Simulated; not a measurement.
# Si2Cu4S8Cd2Se, r2SCAN: a self-consistent calculation at fixed positions

Program: an electronic-structure code (development build), plane waves with its own PAW datasets. The cell is a crystal's, with a point defect. It was generated, and needn't be a real material.

## Input

Lengths are in Å, energies in eV and positions fractional. Keys for the starting density, mixing and convergence are left out.

```yaml
crystal:
  lattice:
    - [8.064019, 0.040104, -0.085277]
    - [0.034194, 6.788307, 0.011836]
    - [-0.070129, 0.011416, 6.574175]
  atoms:
    - { symbol: Si, position: [0.0019, 0.72155, 0.400529], spin: 0.0 }
    - { symbol: Si, position: [0.47251, 0.332227, 0.876229], spin: 0.0 }
    - { symbol: Cu, position: [0.259662, 0.142941, 0.370321], spin: 1.0 }
    - { symbol: Cu, position: [0.229722, 0.849805, 0.863134], spin: 1.0 }
    - { symbol: Cu, position: [0.706747, 0.167952, 0.358873], spin: 1.0 }
    - { symbol: Cu, position: [0.742771, 0.813138, 0.899439], spin: 1.0 }
    - { symbol: S, position: [0.021308, 0.648533, 0.028659], spin: 0.0 }
    - { symbol: S, position: [0.51521, 0.334224, 0.517086], spin: 0.0 }
    - { symbol: S, position: [0.257948, 0.166258, 0.008509], spin: 0.0 }
    - { symbol: S, position: [0.284844, 0.817046, 0.502554], spin: 0.0 }
    - { symbol: S, position: [0.743822, 0.192868, 0.990505], spin: 0.0 }
    - { symbol: S, position: [0.743673, 0.812483, 0.508692], spin: 0.0 }
    - { symbol: S, position: [0.004496, 0.359538, 0.501639], spin: 0.0 }
    - { symbol: S, position: [0.477471, 0.684652, 0.985947], spin: 0.0 }
    - { symbol: Cd, position: [0.995447, 0.315976, 0.866763], spin: 0.0 }
    - { symbol: Cd, position: [0.513797, 0.656949, 0.404478], spin: 0.0 }
    - { symbol: Se, position: [0.291807, 0.445185, 0.654581], spin: 0.0 }
kpoints:
  mp_grid: { grid: [3, 3, 3], shift: [0.0, 0.0, 0.5] }
magnetization:
  spin_polarized: true
scf:
  occupations: { method: fermi_dirac, width: 0.14 }
hamiltonian:
  pseudopotentials: { kind: paw }
  xc: r2scan
total_charge: 1
basis:
  ecutwfc: 500
```

## Result

- Free energy: -57070.4016 eV per cell, -3357.0824 eV per atom (its zero depends on the PAW datasets)
- Energy extrapolated to zero smearing: -57070.2129 eV per cell
- Valence electrons: 187
- k-points at the start of the run: 14
- Spin: collinear, with every site's spin moment under 0.01 μB

Electrons near each atom are the smooth valence density's integral over a sphere (radii in Å: Si 1.40, Cu 1.40, S 1.32, Cd 1.40, Se 1.40). The spheres may overlap, only waves up to 11 Å⁻¹ are summed, and the values aren't ionic charges.

| Atom | Electrons |
|---|---|
| Si 1 | 2.92 |
| Si 2 | 3.46 |
| Cu 3 | 18.29 |
| Cu 4 | 18.41 |
| Cu 5 | 18.30 |
| Cu 6 | 18.14 |
| S 7 | 5.25 |
| S 8 | 5.69 |
| S 9 | 5.42 |
| S 10 | 5.47 |
| S 11 | 5.30 |
| S 12 | 5.42 |
| S 13 | 5.23 |
| S 14 | 5.24 |
| Cd 15 | 18.88 |
| Cd 16 | 19.15 |
| Se 17 | 15.41 |

Long-wave Fourier components of the smooth valence density, as its integral over the cell times exp(-iG·r), in electrons:

| h k l | d, Å | Re | Im |
|---|---|---|---|
| 1 0 0 | 8.062 | -10.1 | -14.4 |
| 0 1 0 | 6.788 | 1.68 | -3.90 |
| 0 0 1 | 6.573 | -8.58 | 13.3 |
| 1 1 0 | 5.219 | -2.63 | -13.8 |
| 1 -1 0 | 5.167 | 7.59 | 24.7 |
| 1 0 -1 | 5.148 | 14.9 | -11.4 |
| 1 0 1 | 5.042 | 42.6 | 28.7 |
| 0 1 1 | 4.731 | -4.62 | 2.96 |
| 0 1 -1 | 4.713 | 24.2 | 29.5 |
| 1 1 -1 | 4.109 | -6.46 | -1.17 |
| 1 -1 -1 | 4.095 | 2.75 | -3.19 |
| 1 1 1 | 4.065 | -11.4 | -11.8 |
| 2 0 0 | 4.031 | -38.3 | -6.29 |
| 1 -1 1 | 4.030 | -24.2 | -2.96 |

This state isn't known to be the ground state.
